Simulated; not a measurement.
# Fe2F4, PBE +U: a self-consistent calculation at fixed positions

Program: an electronic-structure code (development build), plane waves with its own PAW datasets. The cell is a known structure type with other elements put in, at an estimated volume. It was generated, and needn't be a real material.

## Input

Lengths are in Å, energies in eV and positions fractional. Keys for the starting density, mixing and convergence are left out.

```yaml
crystal:
  lattice:
    - [4.737711, 0.0, 0.0]
    - [0.0, 4.737711, 0.0]
    - [0.0, 0.0, 3.235018]
  atoms:
    - { symbol: Fe, position: [0.0, 0.0, 0.0], spin: 4.0 }
    - { symbol: Fe, position: [0.5, 0.5, 0.5], spin: 4.0 }
    - { symbol: F, position: [0.302, 0.302, 0.0] }
    - { symbol: F, position: [0.198, 0.802, 0.5] }
    - { symbol: F, position: [0.698, 0.698, 0.0] }
    - { symbol: F, position: [0.802, 0.198, 0.5] }
kpoints:
  mp_grid: { grid: [4, 4, 6], shift: [0.0, 0.0, 0.0] }
magnetization:
  spin_polarized: true
scf:
  occupations: { method: fermi_dirac, width: 0.1056 }
  lower_state_search: full
hamiltonian:
  pseudopotentials: { kind: paw }
  xc: pbe
  hubbard:
    projectors: all-electron-ortho-atomic
    sites: [{ species: Fe, l: d, u_eff: 5.1 }]
basis:
  ecutwfc: 420
```

## Result

- Free energy: -12193.3589 eV per cell, -2032.2265 eV per atom (its zero depends on the PAW datasets)
- Energy extrapolated to zero smearing: -12193.3589 eV per cell
- Valence electrons: 60
- k-points at the start of the run: 52 (the crystal's symmetry wasn't imposed)
- Spin: collinear
- Total spin moment of the cell: about 0.0 μB

Electrons near each atom are the smooth valence density's integral over a sphere (radii in Å: Fe 1.40, F 0.96). The spheres may overlap, only waves up to 11 Å⁻¹ are summed, and the values aren't ionic charges. The spin moments are the program's own, from other spheres that don't overlap.

| Atom | Electrons | Spin moment, μB |
|---|---|---|
| Fe 1 | 15.38 | -3.44 |
| Fe 2 | 15.38 | 3.44 |
| F 3 | 6.76 | 0.01 |
| F 4 | 6.76 | -0.01 |
| F 5 | 6.76 | 0.01 |
| F 6 | 6.76 | -0.01 |

Long-wave Fourier components of the smooth valence density, as its integral over the cell times exp(-iG·r), in electrons:

| h k l | d, Å | Re | Im |
|---|---|---|---|
| 1 1 0 | 3.350 | 26.2 | 0.00 |
| 1 -1 0 | 3.350 | 26.2 | 0.00 |
| 0 1 1 | 2.672 | 14.5 | 0.00 |
| 0 1 -1 | 2.672 | 14.5 | 0.00 |
| 1 0 1 | 2.672 | 14.5 | 0.00 |
| 1 0 -1 | 2.672 | 14.5 | 0.00 |
| 0 2 0 | 2.369 | 4.67 | 0.00 |
| 2 0 0 | 2.369 | 4.67 | 0.00 |
| 1 1 1 | 2.327 | -16.5 | 0.00 |
| 1 1 -1 | 2.327 | -16.5 | 0.00 |
| 1 -1 1 | 2.327 | 16.5 | 0.00 |
| 1 -1 -1 | 2.327 | 16.5 | 0.00 |
| 1 2 0 | 2.119 | 10.0 | 0.00 |
| 1 -2 0 | 2.119 | -10.0 | 0.00 |

This state isn't known to be the ground state.
